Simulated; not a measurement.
# Si2LaCu2, HSE06: a self-consistent calculation at fixed positions

Program: an electronic-structure code (development build), plane waves with its own PAW datasets. The cell is a known structure type with other elements put in, then strained and with its atoms displaced. It was generated, and needn't be a real material.

## Input

Lengths are in Å, energies in eV and positions fractional. Keys for the starting density, mixing and convergence are left out.

```yaml
crystal:
  lattice:
    - [-0.009229, 4.262197, -0.006164]
    - [4.269938, -0.009229, 0.113009]
    - [1.990492, 2.134112, -5.187782]
  atoms:
    - { symbol: Si, position: [0.38769, 0.382567, 0.218227] }
    - { symbol: Si, position: [0.613912, 0.613511, 0.771467] }
    - { symbol: La, position: [0.016689, 0.994179, 0.986466] }
    - { symbol: Cu, position: [0.767986, 0.257065, 0.497525] }
    - { symbol: Cu, position: [0.250472, 0.72907, 0.499454] }
kpoints:
  mp_grid: { grid: [3, 3, 2], shift: [0, 0, 0] }
magnetization:
  spin_polarized: false
scf:
  occupations: { method: fermi_dirac, width: 0.0753 }
hamiltonian:
  pseudopotentials: { kind: paw }
  xc: hse06
basis:
  ecutwfc: 420
```

## Result

The hybrid ran on the mesh above. Its free energy and density were then corrected to a 5×5×4 mesh, by adding the change that a PBE run showed between the two meshes.

- Free energy: -20778.1039 eV per cell, -4155.6208 eV per atom (its zero depends on the PAW datasets)
- Valence electrons: 57
- k-points at the start of the run: 10
- Spin: not polarised

Electrons near each atom are the smooth valence density's integral over a sphere (radii in Å: Si 1.40, La 1.40, Cu 1.40). The spheres may overlap, only waves up to 11 Å⁻¹ are summed, and the values aren't ionic charges.

| Atom | Electrons |
|---|---|
| Si 1 | 3.39 |
| Si 2 | 3.44 |
| La 3 | 8.12 |
| Cu 4 | 18.53 |
| Cu 5 | 18.54 |

Long-wave Fourier components of the smooth valence density, as its integral over the cell times exp(-iG·r), in electrons:

| h k l | d, Å | Re | Im |
|---|---|---|---|
| 0 0 1 | 5.236 | -26.1 | 0.35 |
| 0 1 0 | 4.026 | 0.07 | 0.06 |
| 1 0 1 | 3.951 | 1.22 | -0.13 |
| 1 0 0 | 3.944 | 4.59 | -0.71 |
| 0 1 1 | 3.879 | 5.34 | 0.70 |
| 1 -1 0 | 3.021 | -23.2 | 2.40 |
| 1 1 1 | 3.009 | -23.0 | 0.30 |
| 0 1 -1 | 2.774 | 6.94 | -0.09 |
| 1 0 2 | 2.704 | 5.15 | 0.21 |
| 1 0 -1 | 2.697 | 2.21 | -0.52 |
| 1 -1 1 | 2.663 | 30.8 | -2.71 |
| 1 1 0 | 2.650 | 30.5 | -0.60 |
| 0 1 2 | 2.634 | 1.52 | 0.54 |
| 0 0 2 | 2.618 | 29.0 | 0.95 |

This state isn't known to be the ground state.
